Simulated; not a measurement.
# O4Bi2IEr, PBE: a self-consistent calculation at fixed positions

Program: an electronic-structure code (development build), plane waves with its own PAW datasets. The cell is strained, with displaced atoms. It was generated, and needn't be a real material.

## Input

Lengths are in Å, energies in eV and positions fractional. Keys for the starting density, mixing and convergence are left out.

```yaml
crystal:
  lattice:
    - [3.79462, 0.002626, -0.004482]
    - [0.002626, 3.798912, -0.003153]
    - [-0.01101, -0.007745, 9.319136]
  atoms:
    - { symbol: O, position: [0.031363, 0.496697, 0.12327] }
    - { symbol: O, position: [0.467045, 0.001861, 0.146949] }
    - { symbol: O, position: [0.996831, 0.477199, 0.876064] }
    - { symbol: O, position: [0.527506, 0.975222, 0.852815] }
    - { symbol: Bi, position: [0.456624, 0.483488, 0.262327] }
    - { symbol: Bi, position: [0.518283, 0.528749, 0.759147] }
    - { symbol: I, position: [0.973791, 0.975442, 0.502256] }
    - { symbol: Er, position: [0.994572, 0.919918, 0.003864] }
kpoints:
  mp_grid: { grid: [5, 5, 2], shift: [0.0, 0.5, 0.5] }
magnetization:
  spin_polarized: false
scf:
  occupations: { method: fermi_dirac }
  lower_state_search: "off"
hamiltonian:
  pseudopotentials: { kind: paw }
  xc: pbe
basis:
  ecutwfc: 420
```

## Result

- Free energy: -46663.0328 eV per cell, -5832.8791 eV per atom (its zero depends on the PAW datasets)
- Energy extrapolated to zero smearing: -46662.7455 eV per cell
- Valence electrons: 93
- k-points at the start of the run: 25
- Spin: not polarised

Electrons near each atom are the smooth valence density's integral over a sphere (radii in Å: O 0.95, Bi 1.40, I 1.40, Er 1.40). The spheres may overlap, only waves up to 11 Å⁻¹ are summed, and the values aren't ionic charges.

| Atom | Electrons |
|---|---|
| O 1 | 5.81 |
| O 2 | 5.74 |
| O 3 | 5.79 |
| O 4 | 5.84 |
| Bi 5 | 12.87 |
| Bi 6 | 13.12 |
| I 7 | 15.15 |
| Er 8 | 20.51 |

Long-wave Fourier components of the smooth valence density, as its integral over the cell times exp(-iG·r), in electrons:

| h k l | d, Å | Re | Im |
|---|---|---|---|
| 0 0 1 | 9.319 | 19.9 | -0.23 |
| 0 0 2 | 4.660 | 6.87 | 1.67 |
| 0 1 0 | 3.799 | 7.40 | 10.4 |
| 1 0 0 | 3.795 | 9.68 | 0.00 |
| 0 1 -1 | 3.520 | 4.44 | 6.08 |
| 1 0 -1 | 3.517 | 11.7 | -1.34 |
| 0 1 1 | 3.516 | -0.69 | 5.79 |
| 1 0 1 | 3.511 | 0.38 | -2.29 |
| 0 0 3 | 3.106 | -10.0 | -0.85 |
| 0 1 -2 | 2.947 | 34.8 | 10.6 |
| 1 0 -2 | 2.946 | 44.0 | 6.21 |
| 0 1 2 | 2.942 | 35.1 | 4.77 |
| 1 0 2 | 2.939 | 39.3 | 0.37 |
| 1 1 0 | 2.687 | 16.7 | 9.61 |

This state isn't known to be the ground state.
